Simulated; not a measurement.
# PrPtGa3, PBE: a self-consistent calculation at fixed positions

Program: an electronic-structure code (development build), plane waves with its own PAW datasets. The cell is a known structure type with other elements put in, then strained and with its atoms displaced. It was generated, and needn't be a real material.

## Input

Lengths are in Å, energies in eV and positions fractional. Keys for the starting density, mixing and convergence are left out.

```yaml
crystal:
  lattice:
    - [0.08152, 4.273969, 0.084018]
    - [4.320952, 0.08152, -0.148566]
    - [2.385717, 2.073416, -5.473814]
  atoms:
    - { symbol: Pr, position: [0.57857, 0.603106, 0.849187] }
    - { symbol: Pt, position: [0.164356, 0.160034, 0.628788] }
    - { symbol: Ga, position: [0.978541, 0.96163, 0.086503] }
    - { symbol: Ga, position: [0.792085, 0.325862, 0.37369] }
    - { symbol: Ga, position: [0.336456, 0.836385, 0.350675] }
kpoints:
  mp_grid: { grid: [5, 5, 4], shift: [0.5, 0.0, 0.5] }
magnetization:
  spin_polarized: false
scf:
  occupations: { method: fermi_dirac }
  lower_state_search: "off"
hamiltonian:
  pseudopotentials: { kind: paw }
  xc: pbe
basis:
  ecutwfc: 420
```

## Result

- Free energy: -30809.7252 eV per cell, -6161.9450 eV per atom (its zero depends on the PAW datasets)
- Energy extrapolated to zero smearing: -30809.4904 eV per cell
- Valence electrons: 70
- k-points at the start of the run: 50
- Spin: not polarised

Electrons near each atom are the smooth valence density's integral over a sphere (radii in Å: Pr 1.40, Pt 1.40, Ga 1.40). The spheres may overlap, only waves up to 11 Å⁻¹ are summed, and the values aren't ionic charges.

| Atom | Electrons |
|---|---|
| Pr 1 | 10.34 |
| Pt 2 | 17.14 |
| Ga 3 | 12.24 |
| Ga 4 | 12.17 |
| Ga 5 | 12.13 |

Long-wave Fourier components of the smooth valence density, as its integral over the cell times exp(-iG·r), in electrons:

| h k l | d, Å | Re | Im |
|---|---|---|---|
| 0 0 1 | 5.429 | -9.87 | -4.24 |
| 0 1 1 | 4.105 | 6.51 | 8.08 |
| 1 0 0 | 4.029 | 7.75 | -5.36 |
| 1 0 1 | 3.919 | 7.44 | 6.00 |
| 0 1 0 | 3.915 | 11.7 | -4.50 |
| 1 1 1 | 3.096 | 7.06 | 1.46 |
| 1 -1 0 | 2.975 | 7.21 | -2.34 |
| 0 1 2 | 2.872 | -5.50 | -18.7 |
| 1 0 -1 | 2.818 | -2.66 | 9.30 |
| 0 0 2 | 2.714 | -0.80 | 3.83 |
| 1 1 2 | 2.713 | 13.1 | 15.0 |
| 1 0 2 | 2.707 | -4.43 | -16.2 |
| 1 -1 -1 | 2.697 | 16.3 | -18.2 |
| 0 1 -1 | 2.682 | -3.68 | 14.3 |

This state isn't known to be the ground state.
